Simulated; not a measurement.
# Ir4Sb4S4, r2SCAN: a self-consistent calculation at fixed positions

Program: an electronic-structure code (development build), plane waves with its own PAW datasets. The cell is strained, with displaced atoms. It was generated, and needn't be a real material.

## Input

Lengths are in Å, energies in eV and positions fractional. Keys for the starting density, mixing and convergence are left out.

```yaml
crystal:
  lattice:
    - [6.090709, -0.060508, -0.009968]
    - [-0.060508, 6.180977, -0.049568]
    - [-0.009968, -0.049568, 6.101203]
  atoms:
    - { symbol: Ir, position: [0.985922, 0.260825, 0.013448] }
    - { symbol: Ir, position: [0.99878, 0.743184, 0.508573] }
    - { symbol: Ir, position: [0.511247, 0.267786, 0.505564] }
    - { symbol: Ir, position: [0.485616, 0.74251, 0.002637] }
    - { symbol: Sb, position: [0.371225, 0.647525, 0.379991] }
    - { symbol: Sb, position: [0.623455, 0.375579, 0.884703] }
    - { symbol: Sb, position: [0.122453, 0.638033, 0.876136] }
    - { symbol: Sb, position: [0.878608, 0.355052, 0.371743] }
    - { symbol: S, position: [0.61965, 0.868451, 0.615574] }
    - { symbol: S, position: [0.368093, 0.126455, 0.122789] }
    - { symbol: S, position: [0.864878, 0.866755, 0.116662] }
    - { symbol: S, position: [0.128454, 0.120489, 0.621665] }
kpoints:
  mp_grid: { grid: [3, 3, 3], shift: [0.0, 0.0, 0.5] }
magnetization:
  spin_polarized: false
scf:
  occupations: { method: fermi_dirac, width: 0.0459 }
  lower_state_search: "off"
hamiltonian:
  pseudopotentials: { kind: paw }
  xc: r2scan
basis:
  ecutwfc: 500
```

## Result

- Free energy: -77419.6632 eV per cell, -6451.6386 eV per atom (its zero depends on the PAW datasets)
- Energy extrapolated to zero smearing: -77419.6632 eV per cell
- Valence electrons: 152
- k-points at the start of the run: 14
- Spin: not polarised

Electrons near each atom are the smooth valence density's integral over a sphere (radii in Å: Ir 1.40, Sb 1.40, S 1.32). The spheres may overlap, only waves up to 11 Å⁻¹ are summed, and the values aren't ionic charges.

| Atom | Electrons |
|---|---|
| Ir 1 | 16.26 |
| Ir 2 | 16.20 |
| Ir 3 | 16.16 |
| Ir 4 | 16.28 |
| Sb 5 | 13.39 |
| Sb 6 | 13.40 |
| Sb 7 | 13.43 |
| Sb 8 | 13.49 |
| S 9 | 5.36 |
| S 10 | 5.32 |
| S 11 | 5.34 |
| S 12 | 5.32 |

Long-wave Fourier components of the smooth valence density, as the integral over the cell of the density times exp(-iG·r), in electrons:

| h k l | d, Å | Re | Im |
|---|---|---|---|
| 0 1 0 | 6.179 | -23.6 | 1.32 |
| 0 0 1 | 6.101 | 0.42 | -0.76 |
| 1 0 0 | 6.090 | 0.27 | 0.65 |
| 1 -1 0 | 4.381 | -18.5 | 0.07 |
| 0 1 -1 | 4.377 | 1.15 | 0.43 |
| 1 0 -1 | 4.317 | -0.58 | 0.72 |
| 0 1 1 | 4.307 | -3.25 | -0.99 |
| 1 0 1 | 4.302 | 0.40 | -0.78 |
| 1 1 0 | 4.295 | 19.7 | -1.79 |
| 1 -1 1 | 3.574 | 12.0 | 26.5 |
| 1 -1 -1 | 3.543 | -14.2 | 23.3 |
| 1 1 -1 | 3.535 | 12.8 | -25.7 |
| 1 1 1 | 3.490 | -12.5 | -25.6 |
| 0 2 0 | 3.090 | -47.2 | 1.97 |

This state isn't known to be the ground state.
